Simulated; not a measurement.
# Mn2O4H2, r2SCAN +U: a self-consistent calculation at fixed positions

Program: an electronic-structure code (development build), plane waves with its own PAW datasets. The cell is a known structure type with other elements put in, at an estimated volume. It was generated, and needn't be a real material.

## Input

Lengths are in Å, energies in eV and positions fractional. Keys for the starting density, mixing and convergence are left out.

```yaml
crystal:
  lattice:
    - [2.88256827, 0.0, 0.0]
    - [1.44128413, -6.13397752, 0.0]
    - [0.0, 0.0, -3.71747062]
  atoms:
    - { symbol: Mn, position: [0.6834, 0.6332, 0.75], spin: -4.0 }
    - { symbol: Mn, position: [0.3166, 0.3668, 0.25], spin: -4.0 }
    - { symbol: O, position: [0.2901, 0.4198, 0.7687] }
    - { symbol: O, position: [0.7099, 0.5802, 0.2687] }
    - { symbol: O, position: [0.0818, 0.8364, 0.7656] }
    - { symbol: O, position: [0.9182, 0.1636, 0.2656] }
    - { symbol: H, position: [0.0202, 0.9596, 0.6196] }
    - { symbol: H, position: [0.9798, 0.0404, 0.1196] }
kpoints:
  mp_grid: { grid: [6, 3, 5], shift: [0.0, 0.5, 0.0] }
magnetization:
  spin_polarized: true
scf:
  occupations: { method: fermi_dirac }
  lower_state_search: "off"
hamiltonian:
  pseudopotentials: { kind: paw }
  xc: r2scan
  hubbard:
    projectors: all-electron-ortho-atomic
    sites: [{ species: Mn, l: d, u: 7.01, j: 0.9 }]
basis:
  ecutwfc: 500
```

## Result

- Free energy: -10110.5458 eV per cell, -1263.8182 eV per atom (its zero depends on the PAW datasets)
- Valence electrons: 56
- Spin: collinear
- Total spin moment of the cell: about -8.0 μB

Electrons near each atom are the smooth valence density's integral over a sphere (radii in Å: Mn 1.40, O 0.95, H 0.66). The spheres may overlap, only waves up to 11 Å⁻¹ are summed, and the values aren't ionic charges. The spin moments are the program's own, from other spheres that don't overlap.

| Atom | Electrons | Spin moment, μB |
|---|---|---|
| Mn 1 | 15.80 | -3.44 |
| Mn 2 | 15.80 | -3.44 |
| O 3 | 5.92 | 0.12 |
| O 4 | 5.92 | 0.12 |
| O 5 | 6.03 | 0.01 |
| O 6 | 6.03 | 0.01 |
| H 7 | 1.16 | 0.00 |
| H 8 | 1.16 | 0.00 |

Long-wave Fourier components of the smooth valence density, as the integral over the cell of the density times exp(-iG·r), in electrons:

| h k l | d, Å | Re | Im |
|---|---|---|---|
| 0 1 0 | 6.134 | -20.3 | 0.00 |
| 0 1 1 | 3.179 | -19.4 | 0.05 |
| 0 1 -1 | 3.179 | 19.4 | 0.05 |
| 0 2 0 | 3.067 | -0.65 | 0.00 |
| 1 0 0 | 2.806 | -1.59 | 0.00 |
| 1 1 0 | 2.806 | -1.59 | 0.00 |
| 0 2 1 | 2.366 | 4.17 | 1.16 |
| 0 2 -1 | 2.366 | -4.17 | 1.16 |
| 1 2 0 | 2.356 | 22.6 | 0.00 |
| 1 -1 0 | 2.356 | 22.6 | 0.00 |
| 1 0 1 | 2.240 | -4.90 | -1.06 |
| 1 0 -1 | 2.240 | 4.90 | -1.06 |
| 1 1 1 | 2.240 | 4.90 | 1.06 |
| 1 1 -1 | 2.240 | -4.90 | 1.06 |

This state isn't known to be the ground state.
